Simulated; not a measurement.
# AgNMn3, a composed functional: a self-consistent calculation at fixed positions

Program: an electronic-structure code (development build), plane waves with its own PAW datasets. The cell is strained, with displaced atoms. It was generated, and needn't be a real material.

## Input

Lengths are in Å, energies in eV and positions fractional. Keys for the starting density, mixing and convergence are left out.

```yaml
crystal:
  lattice:
    - [4.088205, -0.012905, -0.004812]
    - [-0.012905, 4.084846, -0.005733]
    - [-0.004812, -0.005733, 4.098262]
  atoms:
    - { symbol: Ag, position: [0.002542, 0.99797, 0.005806] }
    - { symbol: "N", position: [0.498267, 0.501801, 0.503334] }
    - { symbol: Mn, position: [0.98919, 0.496134, 0.497609], spin: 4.5 }
    - { symbol: Mn, position: [0.489929, 0.996835, 0.496327], spin: 4.5 }
    - { symbol: Mn, position: [0.502399, 0.498407, 0.998818], spin: 4.5 }
kpoints:
  mp_grid: { grid: [3, 3, 3], shift: [0, 0, 0] }
magnetization:
  spin_polarized: true
scf:
  occupations: { method: fermi_dirac }
hamiltonian:
  pseudopotentials: { kind: paw }
  xc: { preset: r2scan0, exx: 0.251 }
basis:
  ecutwfc: 500
```

## Result

The hybrid ran on the mesh above. Its free energy and density were then corrected to a 5×5×5 mesh, by adding the change that an r2SCAN run showed between the two meshes.

- Free energy: -19697.4447 eV per cell, -3939.4889 eV per atom (its zero depends on the PAW datasets)
- Valence electrons: 69
- k-points at the start of the run: 14
- Spin: collinear
- Total spin moment of the cell: about 4.3 μB

Electrons near each atom are the smooth valence density's integral over a sphere (radii in Å: Ag 1.40, N 1.02, Mn 1.40). The spheres may overlap, only waves up to 11 Å⁻¹ are summed, and the values aren't ionic charges. The spin moments are the program's own, from other spheres that don't overlap.

| Atom | Electrons | Spin moment, μB |
|---|---|---|
| Ag 1 | 18.27 | 0.01 |
| N 2 | 5.10 | -0.06 |
| Mn 3 | 14.41 | -3.72 |
| Mn 4 | 14.40 | 3.80 |
| Mn 5 | 14.38 | 3.81 |

Long-wave Fourier components of the smooth valence density, as its integral over the cell times exp(-iG·r), in electrons:

| h k l | d, Å | Re | Im |
|---|---|---|---|
| 0 0 1 | 4.098 | -0.97 | -0.84 |
| 1 0 0 | 4.088 | -0.91 | -0.04 |
| 0 1 0 | 4.085 | -0.97 | 0.07 |
| 1 -1 0 | 2.899 | 5.55 | -1.42 |
| 1 0 -1 | 2.898 | 5.55 | 0.47 |
| 0 1 -1 | 2.897 | 5.50 | 0.74 |
| 1 0 1 | 2.891 | 5.51 | -0.58 |
| 0 1 1 | 2.889 | 5.51 | -0.62 |
| 1 1 0 | 2.881 | 5.59 | -1.87 |
| 1 -1 1 | 2.367 | 33.6 | 0.27 |
| 1 -1 -1 | 2.366 | 33.7 | 0.11 |
| 1 1 -1 | 2.361 | 33.6 | 1.38 |
| 1 1 1 | 2.353 | 33.4 | 1.53 |
| 0 0 2 | 2.049 | 34.0 | -0.01 |

This state isn't known to be the ground state.
